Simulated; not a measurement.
# Os2Bi2Tm, a composed functional: a self-consistent calculation at fixed positions

Program: an electronic-structure code (development build), plane waves with its own PAW datasets. The cell is a slab in vacuum. It was generated, and needn't be a real material.

## Input

Lengths are in Å, energies in eV and positions fractional. Keys for the starting density, mixing and convergence are left out.

```yaml
crystal:
  lattice:
    - [4.563323, 0.0, 0.0]
    - [2.291713, 8.803515, 0.0]
    - [0.0, 0.0, 11.536857]
  atoms:
    - { symbol: Os, position: [0.88938, 0.195443, 0.190139] }
    - { symbol: Os, position: [0.27572, 0.399479, 0.068556] }
    - { symbol: Bi, position: [0.468829, 0.09888, 0.098798] }
    - { symbol: Bi, position: [0.700437, 0.515893, 0.145406] }
    - { symbol: Tm, position: [0.095754, 0.806064, 0.118063] }
kpoints:
  mp_grid: { grid: [4, 2, 1], shift: [0.5, 0.5, 0.0] }
magnetization:
  spin_polarized: false
scf:
  occupations: { method: fermi_dirac }
  lower_state_search: "off"
hamiltonian:
  pseudopotentials: { kind: paw }
  xc:
    exchange: { pbe: { weight: 1.0, kappa: 0.7, mu: 0.1119 } }
    correlation: { pbe: { weight: 1.0, beta: 0.0531 } }
basis:
  ecutwfc: 420
```

## Result

- Free energy: -59641.6091 eV per cell, -11928.3218 eV per atom (its zero depends on the PAW datasets)
- Energy extrapolated to zero smearing: -59641.3009 eV per cell
- Valence electrons: 85
- k-points at the start of the run: 4
- Spin: not polarised

Electrons near each atom are the smooth valence density's integral over a sphere (radii in Å: Os 1.40, Bi 1.40, Tm 1.40). The spheres may overlap, only waves up to 11 Å⁻¹ are summed, and the values aren't ionic charges.

| Atom | Electrons |
|---|---|
| Os 1 | 14.58 |
| Os 2 | 14.62 |
| Bi 3 | 13.05 |
| Bi 4 | 12.99 |
| Tm 5 | 20.73 |

Long-wave Fourier components of the smooth valence density, as its integral over the cell times exp(-iG·r), in electrons:

| h k l | d, Å | Re | Im |
|---|---|---|---|
| 0 0 1 | 11.537 | 56.2 | -55.2 |
| 0 1 0 | 8.803 | -2.15 | -9.42 |
| 0 1 1 | 6.999 | -9.01 | -4.05 |
| 0 1 -1 | 6.999 | 3.48 | -3.18 |
| 0 0 2 | 5.768 | 1.54 | -63.3 |
| 0 1 2 | 4.825 | -4.29 | 3.35 |
| 0 1 -2 | 4.825 | -2.38 | 2.60 |
| 1 1 0 | 4.419 | 12.5 | 9.31 |
| 1 0 0 | 4.416 | 8.73 | -6.53 |
| 0 2 0 | 4.402 | -5.54 | 3.38 |
| 1 1 1 | 4.126 | 4.03 | -1.10 |
| 1 1 -1 | 4.126 | 3.06 | 25.7 |
| 1 0 1 | 4.124 | 4.24 | -20.1 |
| 1 0 -1 | 4.124 | 0.71 | -1.65 |

This state isn't known to be the ground state.
